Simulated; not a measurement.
# Tm2Ni2Sb2, a composed functional: a self-consistent calculation at fixed positions

Program: an electronic-structure code (development build), plane waves with its own PAW datasets. The cell is strained, with displaced atoms. It was generated, and needn't be a real material.

## Input

Lengths are in Å, energies in eV and positions fractional. Keys for the starting density, mixing and convergence are left out.

```yaml
crystal:
  lattice:
    - [-3.098884, 0.049068, 3.17622]
    - [3.158865, -0.036113, 3.236201]
    - [-0.085181, 6.215654, 0.012956]
  atoms:
    - { symbol: Tm, position: [0.988375, 0.011442, 0.52362] }
    - { symbol: Tm, position: [0.511801, 0.521508, 0.959536] }
    - { symbol: Ni, position: [0.077647, 0.541548, 0.260785] }
    - { symbol: Ni, position: [0.460886, 0.989881, 0.752992] }
    - { symbol: Sb, position: [0.994892, 0.872475, 0.029021] }
    - { symbol: Sb, position: [0.473607, 0.559193, 0.500865] }
kpoints:
  mp_grid: { grid: [4, 4, 3], shift: [0.5, 0.5, 0.5] }
magnetization:
  spin_polarized: false
scf:
  occupations: { method: fermi_dirac }
  lower_state_search: "off"
hamiltonian:
  pseudopotentials: { kind: paw }
  xc: { exchange: { rpbe: 0.16, slater: 0.84 }, correlation: pbesol }
basis:
  ecutwfc: 420
```

## Result

- Free energy: -49508.3149 eV per cell, -8251.3858 eV per atom (its zero depends on the PAW datasets)
- Energy extrapolated to zero smearing: -49507.8936 eV per cell
- Valence electrons: 112
- k-points at the start of the run: 24
- Spin: not polarised

Electrons near each atom are the smooth valence density's integral over a sphere (radii in Å: Tm 1.40, Ni 1.38, Sb 1.40). The spheres may overlap, only waves up to 11 Å⁻¹ are summed, and the values aren't ionic charges.

| Atom | Electrons |
|---|---|
| Tm 1 | 21.04 |
| Tm 2 | 21.19 |
| Ni 3 | 18.23 |
| Ni 4 | 17.90 |
| Sb 5 | 13.54 |
| Sb 6 | 13.36 |

Long-wave Fourier components of the smooth valence density, as its integral over the cell times exp(-iG·r), in electrons:

| h k l | d, Å | Re | Im |
|---|---|---|---|
| 0 0 1 | 6.214 | -1.45 | 6.00 |
| 0 1 0 | 4.521 | -2.09 | 18.9 |
| 1 0 0 | 4.435 | -1.25 | -9.99 |
| 0 1 -1 | 3.685 | -19.9 | -19.2 |
| 1 0 1 | 3.649 | -18.7 | -28.7 |
| 0 1 1 | 3.627 | -12.3 | 32.7 |
| 1 0 -1 | 3.572 | -11.1 | 33.3 |
| 1 1 0 | 3.206 | 24.1 | 6.96 |
| 1 -1 0 | 3.128 | 19.3 | 2.22 |
| 0 0 2 | 3.107 | 19.5 | 2.12 |
| 1 1 1 | 2.854 | 12.2 | 6.21 |
| 1 1 -1 | 2.844 | -18.0 | 2.04 |
| 1 -1 1 | 2.825 | 2.81 | -6.63 |
| 1 -1 -1 | 2.764 | -4.45 | -16.1 |

This state isn't known to be the ground state.
